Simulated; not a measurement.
# CaSrP3, PBE: a self-consistent calculation at fixed positions

Program: an electronic-structure code (development build), plane waves with its own PAW datasets. The cell is a known structure type with other elements put in, at an estimated volume. It was generated, and needn't be a real material.

## Input

Lengths are in Å, energies in eV and positions fractional. Keys for the starting density, mixing and convergence are left out.

```yaml
crystal:
  lattice:
    - [4.7864, 0.0, 0.0]
    - [0.0, 4.7864, 0.0]
    - [0.0, 0.0, 4.7864]
  atoms:
    - { symbol: Ca, position: [0.0, 0.0, 0.0] }
    - { symbol: Sr, position: [0.5, 0.5, 0.5] }
    - { symbol: P, position: [0.5, 0.5, 0.0] }
    - { symbol: P, position: [0.0, 0.5, 0.5] }
    - { symbol: P, position: [0.5, 0.0, 0.5] }
kpoints:
  mp_grid: { grid: [4, 4, 4], shift: [0.0, 0.0, 0.0] }
magnetization:
  spin_polarized: false
scf:
  occupations: { method: cold, width: 0.0803 }
  lower_state_search: "off"
hamiltonian:
  pseudopotentials: { kind: paw }
  xc: pbe
basis:
  ecutwfc: 420
```

## Result

- Free energy: -7623.4991 eV per cell, -1524.6998 eV per atom (its zero depends on the PAW datasets)
- Energy extrapolated to zero smearing: -7623.4972 eV per cell
- Valence electrons: 35
- k-points at the start of the run: 10
- Spin: not polarised

Electrons near each atom are the smooth valence density's integral over a sphere (radii in Å: Ca 1.40, Sr 1.40, P 1.39). The spheres may overlap, only waves up to 11 Å⁻¹ are summed, and the values aren't ionic charges.

| Atom | Electrons |
|---|---|
| Ca 1 | 8.27 |
| Sr 2 | 9.16 |
| P 3 | 4.45 |
| P 4 | 4.45 |
| P 5 | 4.45 |

Long-wave Fourier components of the smooth valence density, as its integral over the cell times exp(-iG·r), in electrons:

| h k l | d, Å | Re | Im |
|---|---|---|---|
| 0 0 1 | 4.786 | -3.10 | 0.00 |
| 0 1 0 | 4.786 | -3.10 | 0.00 |
| 1 0 0 | 4.786 | -3.10 | 0.00 |
| 0 1 1 | 3.385 | 9.23 | 0.00 |
| 0 1 -1 | 3.385 | 9.23 | 0.00 |
| 1 0 1 | 3.385 | 9.23 | 0.00 |
| 1 0 -1 | 3.385 | 9.23 | 0.00 |
| 1 1 0 | 3.385 | 9.23 | 0.00 |
| 1 -1 0 | 3.385 | 9.23 | 0.00 |
| 1 1 1 | 2.763 | 5.23 | 0.00 |
| 1 1 -1 | 2.763 | 5.23 | 0.00 |
| 1 -1 1 | 2.763 | 5.23 | 0.00 |
| 1 -1 -1 | 2.763 | 5.23 | 0.00 |
| 0 0 2 | 2.393 | 10.5 | 0.00 |

This state isn't known to be the ground state.
